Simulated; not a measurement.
# RbAg, PBE0: a self-consistent calculation at fixed positions

Program: an electronic-structure code (development build), plane waves with its own PAW datasets. The cell is a known structure type with other elements put in, at an estimated volume. It was generated, and needn't be a real material.

## Input

Lengths are in Å, energies in eV and positions fractional. Keys for the starting density, mixing and convergence are left out.

```yaml
crystal:
  lattice:
    - [0.0, 3.280717, 3.280717]
    - [3.280717, 0.0, 3.280717]
    - [3.280717, 3.280717, 0.0]
  atoms:
    - { symbol: Rb, position: [0.0, 0.0, 0.0] }
    - { symbol: Ag, position: [0.5, 0.5, 0.5] }
kpoints:
  mp_grid: { grid: [3, 3, 3], shift: [0, 0, 0] }
magnetization:
  spin_polarized: false
scf:
  occupations: { method: fermi_dirac }
hamiltonian:
  pseudopotentials: { kind: paw }
  xc: pbe0
basis:
  ecutwfc: 420
```

## Result

The hybrid ran on the mesh above. Its free energy and density were then corrected to a 5×5×5 mesh, by adding the change that a PBE run showed between the two meshes.

- Free energy: -10862.1104 eV per cell, -5431.0552 eV per atom (its zero depends on the PAW datasets)
- Valence electrons: 28
- k-points at the start of the run: 4
- Spin: not polarised

Electrons near each atom are the smooth valence density's integral over a sphere (radii in Å: Rb 1.40, Ag 1.40). The spheres may overlap, only waves up to 11 Å⁻¹ are summed, and the values aren't ionic charges.

| Atom | Electrons |
|---|---|
| Rb 1 | 7.50 |
| Ag 2 | 18.07 |

Long-wave Fourier components of the smooth valence density, as its integral over the cell times exp(-iG·r), in electrons:

| h k l | d, Å | Re | Im |
|---|---|---|---|
| 0 0 1 | 3.788 | -9.32 | 0.00 |
| 0 1 0 | 3.788 | -9.32 | 0.00 |
| 1 0 0 | 3.788 | -9.32 | 0.00 |
| 1 1 1 | 3.788 | -9.32 | 0.00 |
| 0 1 1 | 3.281 | 18.2 | 0.00 |
| 1 0 1 | 3.281 | 18.2 | 0.00 |
| 1 1 0 | 3.281 | 18.2 | 0.00 |
| 0 1 -1 | 2.320 | 12.8 | 0.00 |
| 1 0 -1 | 2.320 | 12.8 | 0.00 |
| 1 1 2 | 2.320 | 12.8 | 0.00 |
| 1 2 1 | 2.320 | 12.8 | 0.00 |
| 1 -1 0 | 2.320 | 12.8 | 0.00 |
| 2 1 1 | 2.320 | 12.8 | 0.00 |
| 0 1 2 | 1.978 | -6.47 | 0.00 |

This state isn't known to be the ground state.
